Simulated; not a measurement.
# Ni3B2W, r2SCAN: a self-consistent calculation at fixed positions

Program: an electronic-structure code (development build), plane waves with its own PAW datasets. The cell is a known structure type with other elements put in, at an estimated volume. It was generated, and needn't be a real material.

## Input

Lengths are in Å, energies in eV and positions fractional. Keys for the starting density, mixing and convergence are left out.

```yaml
crystal:
  lattice:
    - [4.971511, 0.0, 0.0]
    - [-2.485755, 4.305456, 0.0]
    - [0.0, 0.0, 2.760951]
  atoms:
    - { symbol: Ni, position: [0.5, 0.0, 0.5] }
    - { symbol: Ni, position: [0.5, 0.5, 0.5] }
    - { symbol: Ni, position: [0.0, 0.5, 0.5] }
    - { symbol: B, position: [0.3333, 0.6667, 0.0] }
    - { symbol: B, position: [0.6666, 0.3333, 0.0] }
    - { symbol: W, position: [0.0, 0.0, 0.0] }
kpoints:
  mp_grid: { grid: [4, 4, 6], shift: [0.0, 0.0, 0.5] }
magnetization:
  spin_polarized: false
scf:
  occupations: { method: fermi_dirac }
  lower_state_search: "off"
hamiltonian:
  pseudopotentials: { kind: paw }
  xc: r2scan
basis:
  ecutwfc: 500
```

## Result

- Free energy: -28246.4315 eV per cell, -4707.7386 eV per atom (its zero depends on the PAW datasets)
- Energy extrapolated to zero smearing: -28246.3765 eV per cell
- Valence electrons: 74
- k-points at the start of the run: 21
- Spin: not polarised

Electrons near each atom are the smooth valence density's integral over a sphere (radii in Å: Ni 1.38, B 1.15, W 1.40). The spheres may overlap, only waves up to 11 Å⁻¹ are summed, and the values aren't ionic charges.

| Atom | Electrons |
|---|---|
| Ni 1 | 18.65 |
| Ni 2 | 18.66 |
| Ni 3 | 18.66 |
| B 4 | 3.26 |
| B 5 | 3.26 |
| W 6 | 12.18 |

Long-wave Fourier components of the smooth valence density, as its integral over the cell times exp(-iG·r), in electrons:

| h k l | d, Å | Re | Im |
|---|---|---|---|
| 0 1 0 | 4.306 | -7.60 | 0.00 |
| 1 0 0 | 4.306 | -7.60 | 0.00 |
| 1 -1 0 | 4.306 | -7.60 | 0.00 |
| 0 0 1 | 2.761 | -30.4 | 0.00 |
| 1 -2 0 | 2.486 | -4.68 | 0.00 |
| 1 1 0 | 2.486 | -4.68 | 0.00 |
| 2 -1 0 | 2.486 | -4.68 | 0.00 |
| 0 1 1 | 2.324 | 15.9 | 0.00 |
| 0 1 -1 | 2.324 | 15.9 | 0.00 |
| 1 0 1 | 2.324 | 15.9 | 0.00 |
| 1 0 -1 | 2.324 | 15.9 | 0.00 |
| 1 -1 1 | 2.324 | 15.9 | 0.00 |
| 1 -1 -1 | 2.324 | 15.9 | 0.00 |
| 0 2 0 | 2.153 | 37.2 | 0.00 |

This state isn't known to be the ground state.
